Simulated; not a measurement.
# YPb, PBE: a self-consistent calculation at fixed positions

Program: an electronic-structure code (development build), plane waves with its own PAW datasets. The cell is a known structure type with other elements put in, at an estimated volume. It was generated, and needn't be a real material.

## Input

Lengths are in Å, energies in eV and positions fractional. Keys for the starting density, mixing and convergence are left out.

```yaml
crystal:
  lattice:
    - [0.0, 2.985178, 2.985178]
    - [2.985178, 0.0, 2.985178]
    - [2.985178, 2.985178, 0.0]
  atoms:
    - { symbol: "Y", position: [0.0, 0.0, 0.0] }
    - { symbol: Pb, position: [0.5, 0.5, 0.5] }
kpoints:
  mp_grid: { grid: [5, 5, 5], shift: [0.0, 0.0, 0.0] }
magnetization:
  spin_polarized: false
scf:
  occupations: { method: fermi_dirac, width: 0.0336 }
  lower_state_search: "off"
hamiltonian:
  pseudopotentials: { kind: paw }
  xc: pbe
basis:
  ecutwfc: 420
```

## Result

- Free energy: -15755.5497 eV per cell, -7877.7749 eV per atom (its zero depends on the PAW datasets)
- Energy extrapolated to zero smearing: -15755.5447 eV per cell
- Valence electrons: 25
- k-points at the start of the run: 10
- Spin: not polarised

Electrons near each atom are the smooth valence density's integral over a sphere (radii in Å: Y 1.40, Pb 1.40). The spheres may overlap, only waves up to 11 Å⁻¹ are summed, and the values aren't ionic charges.

| Atom | Electrons |
|---|---|
| Y 1 | 9.00 |
| Pb 2 | 12.35 |

Long-wave Fourier components of the smooth valence density, as its integral over the cell times exp(-iG·r), in electrons:

| h k l | d, Å | Re | Im |
|---|---|---|---|
| 0 0 1 | 3.447 | -2.52 | 0.00 |
| 0 1 0 | 3.447 | -2.52 | 0.00 |
| 1 0 0 | 3.447 | -2.52 | 0.00 |
| 1 1 1 | 3.447 | -2.52 | 0.00 |
| 0 1 1 | 2.985 | 12.6 | 0.00 |
| 1 0 1 | 2.985 | 12.6 | 0.00 |
| 1 1 0 | 2.985 | 12.6 | 0.00 |
| 0 1 -1 | 2.111 | 7.79 | 0.00 |
| 1 0 -1 | 2.111 | 7.79 | 0.00 |
| 1 1 2 | 2.111 | 7.79 | 0.00 |
| 1 2 1 | 2.111 | 7.79 | 0.00 |
| 1 -1 0 | 2.111 | 7.79 | 0.00 |
| 2 1 1 | 2.111 | 7.79 | 0.00 |
| 0 1 2 | 1.800 | -1.15 | 0.00 |

This state isn't known to be the ground state.
